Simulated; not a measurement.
# Si2ZrOs2, PBE: a self-consistent calculation at fixed positions

Program: an electronic-structure code (development build), plane waves with its own PAW datasets. The cell is a known structure type with other elements put in, then strained and with its atoms displaced. It was generated, and needn't be a real material.

## Input

Lengths are in Å, energies in eV and positions fractional. Keys for the starting density, mixing and convergence are left out.

```yaml
crystal:
  lattice:
    - [0.030475, 4.063999, -0.100042]
    - [4.231755, 0.030475, 0.007739]
    - [2.122055, 2.164358, -4.71569]
  atoms:
    - { symbol: Si, position: [0.354549, 0.396969, 0.237415] }
    - { symbol: Si, position: [0.645719, 0.561254, 0.717815] }
    - { symbol: Zr, position: [0.991962, 0.95883, 0.94529] }
    - { symbol: Os, position: [0.785545, 0.283125, 0.47544] }
    - { symbol: Os, position: [0.182518, 0.741771, 0.451248] }
kpoints:
  mp_grid: { grid: [5, 5, 4], shift: [0.5, 0.0, 0.5] }
magnetization:
  spin_polarized: false
scf:
  occupations: { method: fermi_dirac }
  lower_state_search: "off"
hamiltonian:
  pseudopotentials: { kind: paw }
  xc: pbe
basis:
  ecutwfc: 420
```

## Result

- Free energy: -28222.5972 eV per cell, -5644.5194 eV per atom (its zero depends on the PAW datasets)
- Energy extrapolated to zero smearing: -28222.5520 eV per cell
- Valence electrons: 52
- k-points at the start of the run: 50
- Spin: not polarised

Electrons near each atom are the smooth valence density's integral over a sphere (radii in Å: Si 1.40, Zr 1.40, Os 1.40). The spheres may overlap, only waves up to 11 Å⁻¹ are summed, and the values aren't ionic charges.

| Atom | Electrons |
|---|---|
| Si 1 | 4.71 |
| Si 2 | 5.09 |
| Zr 3 | 9.86 |
| Os 4 | 15.64 |
| Os 5 | 15.57 |

Long-wave Fourier components of the smooth valence density, as its integral over the cell times exp(-iG·r), in electrons:

| h k l | d, Å | Re | Im |
|---|---|---|---|
| 0 0 1 | 4.665 | -16.6 | -2.84 |
| 0 1 0 | 3.860 | 1.02 | 1.76 |
| 0 1 1 | 3.847 | 9.21 | 4.55 |
| 1 0 1 | 3.792 | -4.23 | -0.39 |
| 1 0 0 | 3.657 | 12.0 | 1.07 |
| 1 1 1 | 2.951 | -8.45 | 0.21 |
| 1 -1 0 | 2.908 | -9.78 | -4.57 |
| 1 1 2 | 2.532 | 13.0 | 9.41 |
| 1 0 2 | 2.530 | 10.1 | 7.03 |
| 1 -1 1 | 2.512 | 18.1 | 6.30 |
| 0 1 -1 | 2.511 | 6.09 | -0.66 |
| 0 1 2 | 2.501 | -0.17 | 2.67 |
| 1 1 0 | 2.458 | 17.1 | 1.67 |
| 1 -1 -1 | 2.426 | 17.1 | -2.82 |

This state isn't known to be the ground state.
